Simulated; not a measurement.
# Co4H4Tb2, r2SCAN: a self-consistent calculation at fixed positions

Program: an electronic-structure code (development build), plane waves with its own PAW datasets. The cell is a known structure type with other elements put in, at an estimated volume. It was generated, and needn't be a real material.

## Input

Lengths are in Å, energies in eV and positions fractional. Keys for the starting density, mixing and convergence are left out.

```yaml
crystal:
  lattice:
    - [1.89104452, 3.27538592, 0.0]
    - [-1.89104353, 3.27538592, 3.86124801]
    - [3.78208805, 0.0, 3.86124801]
  atoms:
    - { symbol: Co, position: [0.25, 0.4167, 0.0833], spin: 3.0 }
    - { symbol: Co, position: [0.75, 0.9167, 0.5833], spin: 3.0 }
    - { symbol: Co, position: [0.24995, 0.08335, 0.41665], spin: 3.0 }
    - { symbol: Co, position: [0.74995, 0.58335, 0.91665], spin: 3.0 }
    - { symbol: H, position: [0.0, 0.3333, 0.6667] }
    - { symbol: H, position: [0.5, 0.8333, 0.1667] }
    - { symbol: H, position: [5.0e-05, 0.66665, 0.33335] }
    - { symbol: H, position: [0.50005, 0.16665, 0.83335] }
    - { symbol: Tb, position: [0.0, 0.0, 0.0], spin: 6.0 }
    - { symbol: Tb, position: [0.5, 0.5, 0.5], spin: 6.0 }
kpoints:
  mp_grid: { grid: [5, 4, 4], shift: [0.0, 0.5, 0.5] }
magnetization:
  spin_polarized: true
scf:
  occupations: { method: methfessel_paxton, width: 0.0359 }
hamiltonian:
  pseudopotentials: { kind: paw }
  xc: r2scan
basis:
  ecutwfc: 500
```

## Result

- Free energy: -40504.0386 eV per cell, -4050.4039 eV per atom (its zero depends on the PAW datasets)
- Energy extrapolated to zero smearing: -40504.0386 eV per cell
- Valence electrons: 110
- k-points at the start of the run: 40
- Spin: collinear
- Total spin moment of the cell: about 18.1 μB

Electrons near each atom are the smooth valence density's integral over a sphere (radii in Å: Co 1.39, H 0.66, Tb 1.40). The spheres may overlap, only waves up to 11 Å⁻¹ are summed, and the values aren't ionic charges. The spin moments are the program's own, from other spheres that don't overlap.

| Atom | Electrons | Spin moment, μB |
|---|---|---|
| Co 1 | 17.29 | 1.61 |
| Co 2 | 17.29 | 1.61 |
| Co 3 | 17.29 | 1.61 |
| Co 4 | 17.29 | 1.61 |
| H 5 | 0.71 | 0.01 |
| H 6 | 0.71 | 0.01 |
| H 7 | 0.71 | 0.01 |
| H 8 | 0.71 | 0.01 |
| Tb 9 | 17.01 | 5.90 |
| Tb 10 | 17.01 | 5.90 |

Long-wave Fourier components of the smooth valence density, as its integral over the cell times exp(-iG·r), in electrons:

| h k l | d, Å | Re | Im |
|---|---|---|---|
| 0 1 1 | 3.861 | -25.9 | 0.00 |
| 1 1 0 | 3.275 | -3.13 | 0.00 |
| 1 0 1 | 3.275 | -3.15 | -0.01 |
| 0 1 -1 | 3.275 | -3.14 | 0.01 |
| 1 2 1 | 2.498 | 40.9 | 0.00 |
| 1 0 -1 | 2.498 | 40.9 | 0.00 |
| 1 1 2 | 2.498 | 40.9 | 0.01 |
| 1 -1 0 | 2.498 | 40.9 | 0.01 |
| 0 0 2 | 2.498 | 41.0 | 0.01 |
| 0 2 0 | 2.498 | 41.0 | -0.01 |
| 0 2 2 | 1.931 | 53.3 | 0.00 |
| 2 1 1 | 1.891 | 51.9 | 0.01 |
| 1 2 -1 | 1.891 | 51.9 | -0.01 |
| 1 -1 2 | 1.891 | 51.9 | 0.02 |

This state isn't known to be the ground state. An open f shell has many self-consistent states, and a run often ends in a higher one.
